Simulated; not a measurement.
# Mg2Sb2La, PBE: a self-consistent calculation at fixed positions

Program: an electronic-structure code (development build), plane waves with its own PAW datasets. The cell is disordered. It was generated, and needn't be a real material.

## Input

Lengths are in Å, energies in eV and positions fractional. Keys for the starting density, mixing and convergence are left out.

```yaml
crystal:
  lattice:
    - [4.501325, -0.248398, -1.014561]
    - [0.561558, 6.449243, 0.305636]
    - [0.142913, 0.096317, 5.305735]
  atoms:
    - { symbol: Mg, position: [0.327707, 0.545883, 0.367287] }
    - { symbol: Mg, position: [0.783824, 0.339573, 0.132361] }
    - { symbol: Sb, position: [0.616608, 0.942542, 0.343353] }
    - { symbol: Sb, position: [0.74261, 0.757178, 0.878052] }
    - { symbol: La, position: [0.201451, 0.130489, 0.746449] }
kpoints:
  mp_grid: { grid: [4, 3, 4], shift: [0.0, 0.5, 0.0] }
magnetization:
  spin_polarized: false
scf:
  occupations: { method: fermi_dirac }
  lower_state_search: "off"
hamiltonian:
  pseudopotentials: { kind: paw }
  xc: pbe
basis:
  ecutwfc: 420
```

## Result

- Free energy: -23067.2711 eV per cell, -4613.4542 eV per atom (its zero depends on the PAW datasets)
- Energy extrapolated to zero smearing: -23067.2232 eV per cell
- Valence electrons: 61
- k-points at the start of the run: 26
- Spin: not polarised

Electrons near each atom are the smooth valence density's integral over a sphere (radii in Å: Mg 1.40, Sb 1.40, La 1.40). The spheres may overlap, only waves up to 11 Å⁻¹ are summed, and the values aren't ionic charges.

| Atom | Electrons |
|---|---|
| Mg 1 | 8.79 |
| Mg 2 | 8.91 |
| Sb 3 | 13.14 |
| Sb 4 | 13.08 |
| La 5 | 8.17 |

Long-wave Fourier components of the smooth valence density, as its integral over the cell times exp(-iG·r), in electrons:

| h k l | d, Å | Re | Im |
|---|---|---|---|
| 0 1 0 | 6.462 | 5.27 | 6.48 |
| 0 0 1 | 5.194 | 1.88 | -6.99 |
| 1 0 0 | 4.530 | -9.26 | 13.8 |
| 0 1 1 | 4.201 | -6.56 | 4.67 |
| 0 1 -1 | 3.911 | 0.37 | -4.78 |
| 1 0 -1 | 3.803 | 3.15 | 4.25 |
| 1 1 0 | 3.771 | -11.9 | -0.88 |
| 1 -1 0 | 3.651 | 4.52 | 12.6 |
| 1 -1 -1 | 3.313 | -8.48 | -29.0 |
| 1 1 -1 | 3.243 | -8.57 | 0.20 |
| 0 2 0 | 3.231 | 0.43 | 5.25 |
| 1 0 1 | 3.124 | 9.88 | 20.2 |
| 1 1 1 | 2.890 | 4.33 | -16.5 |
| 0 2 1 | 2.838 | -5.80 | -9.22 |

This state isn't known to be the ground state.
